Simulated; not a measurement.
# Br2S2H2, PBE0: a self-consistent calculation at fixed positions

Program: an electronic-structure code (development build), plane waves with its own PAW datasets. The cell is a known structure type with other elements put in, at an estimated volume. It was generated, and needn't be a real material.

## Input

Lengths are in Å, energies in eV and positions fractional. Keys for the starting density, mixing and convergence are left out.

```yaml
crystal:
  lattice:
    - [3.797702, 0.0, 0.0]
    - [0.0, 3.797702, 0.0]
    - [0.0, 0.0, 7.608881]
  atoms:
    - { symbol: Br, position: [0.5, 0.0, 0.655] }
    - { symbol: Br, position: [0.0, 0.5, 0.345] }
    - { symbol: S, position: [0.0, 0.0, 0.0] }
    - { symbol: S, position: [0.5, 0.5, 0.0] }
    - { symbol: H, position: [0.5, 0.0, 0.1464] }
    - { symbol: H, position: [0.0, 0.5, 0.8536] }
kpoints:
  mp_grid: { grid: [3, 3, 2], shift: [0, 0, 0] }
magnetization:
  spin_polarized: false
scf:
  occupations: { method: fermi_dirac }
hamiltonian:
  pseudopotentials: { kind: paw }
  xc: pbe0
basis:
  ecutwfc: 420
```

## Result

The hybrid ran on the mesh above. Its free energy and density were then corrected to a 5×5×3 mesh, by adding the change that a PBE run showed between the two meshes.

- Free energy: -7399.0930 eV per cell, -1233.1822 eV per atom (its zero depends on the PAW datasets)
- Valence electrons: 28
- k-points at the start of the run: 6
- Spin: not polarised

Electrons near each atom are the smooth valence density's integral over a sphere (radii in Å: Br 1.40, S 1.32, H 0.66). The spheres may overlap, only waves up to 11 Å⁻¹ are summed, and the values aren't ionic charges.

| Atom | Electrons |
|---|---|
| Br 1 | 5.83 |
| Br 2 | 5.83 |
| S 3 | 4.94 |
| S 4 | 4.94 |
| H 5 | 0.39 |
| H 6 | 0.39 |

Long-wave Fourier components of the smooth valence density, as its integral over the cell times exp(-iG·r), in electrons:

| h k l | d, Å | Re | Im |
|---|---|---|---|
| 0 0 1 | 7.609 | 4.49 | 0.00 |
| 0 0 2 | 3.804 | 3.44 | 0.00 |
| 0 1 1 | 3.398 | 0.00 | 4.81 |
| 0 1 -1 | 3.398 | 0.00 | -4.81 |
| 1 0 1 | 3.398 | 0.00 | -4.81 |
| 1 0 -1 | 3.398 | 0.00 | 4.81 |
| 0 1 2 | 2.688 | 0.00 | -5.03 |
| 0 1 -2 | 2.688 | 0.00 | 5.03 |
| 1 0 2 | 2.688 | 0.00 | 5.03 |
| 1 0 -2 | 2.688 | 0.00 | -5.03 |
| 1 1 0 | 2.685 | -1.05 | 0.00 |
| 1 -1 0 | 2.685 | -1.05 | 0.00 |
| 0 0 3 | 2.536 | 6.60 | 0.00 |
| 1 1 1 | 2.532 | 4.99 | 0.00 |

This state isn't known to be the ground state.
